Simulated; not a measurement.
# Fe2B2Tm, r2SCAN: a self-consistent calculation at fixed positions

Program: an electronic-structure code (development build), plane waves with its own PAW datasets. The cell matches entry 1510692 of the Crystallography Open Database, at 0.988 times its volume per atom.

## Input

Lengths are in Å, energies in eV and positions fractional. Keys for the starting density, mixing and convergence are left out.

```yaml
crystal:
  lattice:
    - [0.0, 3.493049, 0.0]
    - [3.493049, 0.0, 0.0]
    - [1.746525, 1.746525, -4.652419]
  atoms:
    - { symbol: Fe, position: [0.75, 0.25, 0.5] }
    - { symbol: Fe, position: [0.25, 0.75, 0.5] }
    - { symbol: B, position: [0.375, 0.375, 0.25] }
    - { symbol: B, position: [0.625, 0.625, 0.75] }
    - { symbol: Tm, position: [0.0, 0.0, 0.0] }
kpoints:
  mp_grid: { grid: [6, 6, 4], shift: [0.5, 0.5, 0.5] }
magnetization:
  spin_polarized: false
scf:
  occupations: { method: fermi_dirac }
hamiltonian:
  pseudopotentials: { kind: paw }
  xc: r2scan
basis:
  ecutwfc: 500
```

## Result

- Free energy: -22207.4967 eV per cell, -4441.4993 eV per atom (its zero depends on the PAW datasets)
- Energy extrapolated to zero smearing: -22207.2899 eV per cell
- Valence electrons: 61
- k-points at the start of the run: 72 (the crystal's symmetry wasn't imposed)
- Spin: not polarised

Electrons near each atom are the smooth valence density's integral over a sphere (radii in Å: Fe 1.40, B 1.15, Tm 1.40). The spheres may overlap, only waves up to 11 Å⁻¹ are summed, and the values aren't ionic charges.

| Atom | Electrons |
|---|---|
| Fe 1 | 16.42 |
| Fe 2 | 16.42 |
| B 3 | 2.98 |
| B 4 | 2.98 |
| Tm 5 | 21.04 |

Long-wave Fourier components of the smooth valence density, as its integral over the cell times exp(-iG·r), in electrons:

| h k l | d, Å | Re | Im |
|---|---|---|---|
| 0 0 1 | 4.652 | -8.44 | 0.00 |
| 0 1 1 | 3.270 | 14.3 | 0.00 |
| 1 0 1 | 3.270 | 14.3 | 0.00 |
| 0 1 0 | 3.270 | 14.3 | 0.00 |
| 1 0 0 | 3.270 | 14.3 | 0.00 |
| 1 -1 0 | 2.470 | -4.37 | 0.00 |
| 1 1 1 | 2.470 | -4.37 | 0.00 |
| 0 0 2 | 2.326 | 30.6 | 0.00 |
| 0 1 2 | 2.319 | 14.4 | 0.00 |
| 1 0 2 | 2.319 | 14.4 | 0.00 |
| 0 1 -1 | 2.319 | 14.4 | 0.00 |
| 1 0 -1 | 2.319 | 14.4 | 0.00 |
| 1 1 2 | 2.182 | 30.7 | 0.00 |
| 1 -1 1 | 2.182 | 30.7 | 0.00 |

This state isn't known to be the ground state.
